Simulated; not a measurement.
# Zn2AuCu, revPBE: a self-consistent calculation at fixed positions

Program: an electronic-structure code (development build), plane waves with its own PAW datasets. The cell matches entry 1510117 of the Crystallography Open Database, at 1.024 times its volume per atom.

## Input

Lengths are in Å, energies in eV and positions fractional. Keys for the starting density, mixing and convergence are left out.

```yaml
crystal:
  lattice:
    - [0.0, 3.079606, 3.079606]
    - [3.079606, 0.0, 3.079606]
    - [3.079606, 3.079606, 0.0]
  atoms:
    - { symbol: Zn, position: [0.25, 0.25, 0.25] }
    - { symbol: Zn, position: [0.75, 0.75, 0.75] }
    - { symbol: Au, position: [0.0, 0.0, 0.0] }
    - { symbol: Cu, position: [0.5, 0.5, 0.5] }
kpoints:
  mp_grid: { grid: [5, 5, 5], shift: [0.0, 0.0, 0.0] }
magnetization:
  spin_polarized: false
scf:
  occupations: { method: cold, width: 0.0155 }
  lower_state_search: "off"
hamiltonian:
  pseudopotentials: { kind: paw }
  xc: revpbe
basis:
  ecutwfc: 420
```

## Result

- Free energy: -26434.5895 eV per cell, -6608.6474 eV per atom (its zero depends on the PAW datasets)
- Energy extrapolated to zero smearing: -26434.5892 eV per cell
- Valence electrons: 62
- k-points at the start of the run: 10
- Spin: not polarised

Electrons near each atom are the smooth valence density's integral over a sphere (radii in Å: Zn 1.40, Au 1.40, Cu 1.40). The spheres may overlap, only waves up to 11 Å⁻¹ are summed, and the values aren't ionic charges.

| Atom | Electrons |
|---|---|
| Zn 1 | 11.39 |
| Zn 2 | 11.39 |
| Au 3 | 17.92 |
| Cu 4 | 18.45 |

Long-wave Fourier components of the smooth valence density, as its integral over the cell times exp(-iG·r), in electrons:

| h k l | d, Å | Re | Im |
|---|---|---|---|
| 0 0 1 | 3.556 | -2.25 | 0.00 |
| 0 1 0 | 3.556 | -2.25 | 0.00 |
| 1 0 0 | 3.556 | -2.25 | 0.00 |
| 1 1 1 | 3.556 | -2.25 | 0.00 |
| 0 1 1 | 3.080 | 9.62 | 0.00 |
| 1 0 1 | 3.080 | 9.62 | 0.00 |
| 1 1 0 | 3.080 | 9.62 | 0.00 |
| 0 1 -1 | 2.178 | 33.7 | 0.00 |
| 1 0 -1 | 2.178 | 33.7 | 0.00 |
| 1 1 2 | 2.178 | 33.7 | 0.00 |
| 1 2 1 | 2.178 | 33.7 | 0.00 |
| 1 -1 0 | 2.178 | 33.7 | 0.00 |
| 2 1 1 | 2.178 | 33.7 | 0.00 |
| 0 1 2 | 1.857 | -4.57 | 0.00 |

This state isn't known to be the ground state.
